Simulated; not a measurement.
# O6ZnCu2, PBE +U: a self-consistent calculation at fixed positions

Program: an electronic-structure code (development build), plane waves with its own PAW datasets. The cell is a known structure type with other elements put in, at an estimated volume. It was generated, and needn't be a real material.

## Input

Lengths are in Å, energies in eV and positions fractional. Keys for the starting density, mixing and convergence are left out.

```yaml
crystal:
  lattice:
    - [0.0, 3.48610826, 0.0]
    - [4.56871952, -1.74305413, 0.0]
    - [2.38740099, 0.0, -6.04528349]
  atoms:
    - { symbol: O, position: [0.995, 0.94, 0.716] }
    - { symbol: O, position: [0.055, 0.06, 0.284] }
    - { symbol: O, position: [0.703, 0.384, 0.432] }
    - { symbol: O, position: [0.319, 0.616, 0.568] }
    - { symbol: O, position: [0.703, 0.304, 0.891] }
    - { symbol: O, position: [0.399, 0.696, 0.109] }
    - { symbol: Zn, position: [0.0, 0.0, 0.0] }
    - { symbol: Cu, position: [0.826, 0.618, 0.653], spin: 1.0 }
    - { symbol: Cu, position: [0.208, 0.382, 0.347], spin: 1.0 }
kpoints:
  mp_grid: { grid: [6, 4, 3], shift: [0.0, 0.5, 0.0] }
magnetization:
  spin_polarized: true
  magnetic_field: -7.2
scf:
  occupations: { method: fermi_dirac, width: 0.0141 }
hamiltonian:
  pseudopotentials: { kind: paw }
  xc: pbe
  hubbard:
    projectors: all-electron-ortho-atomic
    sites: [{ species: Cu, l: d, u_eff: 3.21 }]
basis:
  ecutwfc: 420
```

## Result

- Free energy: -19955.3905 eV per cell, -2217.2656 eV per atom (its zero depends on the PAW datasets)
- Energy extrapolated to zero smearing: -19955.3888 eV per cell
- Valence electrons: 86
- k-points at the start of the run: 36
- Spin: collinear
- Total spin moment of the cell: about -1.4 μB

Electrons near each atom are the smooth valence density's integral over a sphere (radii in Å: O 0.95, Zn 1.40, Cu 1.40). The spheres may overlap, only waves up to 11 Å⁻¹ are summed, and the values aren't ionic charges. The spin moments are the program's own, from other spheres that don't overlap.

| Atom | Electrons | Spin moment, μB |
|---|---|---|
| O 1 | 5.59 | -0.29 |
| O 2 | 5.59 | -0.29 |
| O 3 | 5.56 | -0.11 |
| O 4 | 5.56 | -0.11 |
| O 5 | 5.59 | -0.10 |
| O 6 | 5.59 | -0.10 |
| Zn 7 | 11.55 | -0.04 |
| Cu 8 | 20.68 | -0.07 |
| Cu 9 | 20.68 | -0.07 |

Long-wave Fourier components of the smooth valence density, as its integral over the cell times exp(-iG·r), in electrons:

| h k l | d, Å | Re | Im |
|---|---|---|---|
| 0 0 1 | 6.045 | -13.1 | 0.00 |
| 0 1 1 | 4.298 | 7.29 | 0.00 |
| 0 1 0 | 4.249 | -15.6 | 0.00 |
| 1 0 0 | 3.225 | 19.8 | -0.64 |
| 1 -1 0 | 3.225 | 19.8 | -0.64 |
| 0 1 2 | 3.048 | 35.5 | 0.00 |
| 1 0 1 | 3.026 | -24.6 | 5.76 |
| 1 -1 -1 | 3.026 | -24.6 | 5.76 |
| 0 0 2 | 3.023 | -2.03 | 0.00 |
| 0 1 -1 | 2.997 | 38.4 | 0.00 |
| 1 0 -1 | 2.694 | 22.8 | -1.72 |
| 1 -1 1 | 2.694 | 22.8 | -1.72 |
| 1 0 2 | 2.377 | 7.27 | 1.47 |
| 1 -1 -2 | 2.377 | 7.27 | 1.47 |

This state isn't known to be the ground state.
